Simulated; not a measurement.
# Nb4Co4Si4, PBEsol: a self-consistent calculation at fixed positions

Program: an electronic-structure code (development build), plane waves with its own PAW datasets. The cell is a known structure type with other elements put in, then strained and with its atoms displaced. It was generated, and needn't be a real material.

## Input

Lengths are in Å, energies in eV and positions fractional. Keys for the starting density, mixing and convergence are left out.

```yaml
crystal:
  lattice:
    - [5.907861, 0.047979, -0.164659]
    - [0.028542, 3.678222, 0.027772]
    - [-0.188134, 0.05334, 6.656656]
  atoms:
    - { symbol: Nb, position: [0.021925, 0.220603, 0.714189] }
    - { symbol: Nb, position: [0.504804, 0.710991, 0.176475] }
    - { symbol: Nb, position: [0.487936, 0.271079, 0.846689] }
    - { symbol: Nb, position: [0.982533, 0.691668, 0.317786] }
    - { symbol: Co, position: [0.156047, 0.225898, 0.092722] }
    - { symbol: Co, position: [0.383088, 0.702339, 0.569401] }
    - { symbol: Co, position: [0.66418, 0.288761, 0.435093] }
    - { symbol: Co, position: [0.832177, 0.690987, 0.943424] }
    - { symbol: Si, position: [0.247376, 0.202679, 0.397331] }
    - { symbol: Si, position: [0.19038, 0.781891, 0.888605] }
    - { symbol: Si, position: [0.765427, 0.249019, 0.098263] }
    - { symbol: Si, position: [0.734638, 0.713448, 0.624753] }
kpoints:
  mp_grid: { grid: [3, 5, 3], shift: [0.0, 0.0, 0.0] }
magnetization:
  spin_polarized: false
scf:
  occupations: { method: fermi_dirac }
  lower_state_search: "off"
hamiltonian:
  pseudopotentials: { kind: paw }
  xc: pbesol
basis:
  ecutwfc: 420
```

## Result

- Free energy: -40843.5474 eV per cell, -3403.6289 eV per atom (its zero depends on the PAW datasets)
- Energy extrapolated to zero smearing: -40843.4181 eV per cell
- Valence electrons: 136
- k-points at the start of the run: 23
- Spin: not polarised

Electrons near each atom are the smooth valence density's integral over a sphere (radii in Å: Nb 1.40, Co 1.39, Si 1.40). The spheres may overlap, only waves up to 11 Å⁻¹ are summed, and the values aren't ionic charges.

| Atom | Electrons |
|---|---|
| Nb 1 | 11.96 |
| Nb 2 | 11.80 |
| Nb 3 | 11.88 |
| Nb 4 | 11.79 |
| Co 5 | 17.79 |
| Co 6 | 17.53 |
| Co 7 | 17.54 |
| Co 8 | 18.00 |
| Si 9 | 4.45 |
| Si 10 | 4.72 |
| Si 11 | 5.00 |
| Si 12 | 4.72 |

Long-wave Fourier components of the smooth valence density, as the integral over the cell of the density times exp(-iG·r), in electrons:

| h k l | d, Å | Re | Im |
|---|---|---|---|
| 0 0 1 | 6.648 | 3.69 | -2.37 |
| 1 0 0 | 5.900 | -2.22 | 2.93 |
| 1 0 -1 | 4.542 | 15.0 | 1.22 |
| 1 0 1 | 4.295 | 16.5 | -2.88 |
| 0 1 0 | 3.678 | -14.6 | -1.64 |
| 0 0 2 | 3.324 | 15.1 | -0.57 |
| 0 1 1 | 3.240 | 3.82 | -0.10 |
| 0 1 -1 | 3.196 | 2.63 | -2.40 |
| 1 1 0 | 3.144 | 0.29 | -11.3 |
| 1 -1 0 | 3.098 | 9.32 | -3.33 |
| 1 0 -2 | 2.968 | 20.2 | 4.77 |
| 2 0 0 | 2.950 | 6.34 | -0.03 |
| 1 1 -1 | 2.860 | -33.9 | -4.99 |
| 1 -1 -1 | 2.856 | 30.8 | -7.54 |

This state isn't known to be the ground state. Spin polarisation was switched off, and a magnetic state may lie much lower.
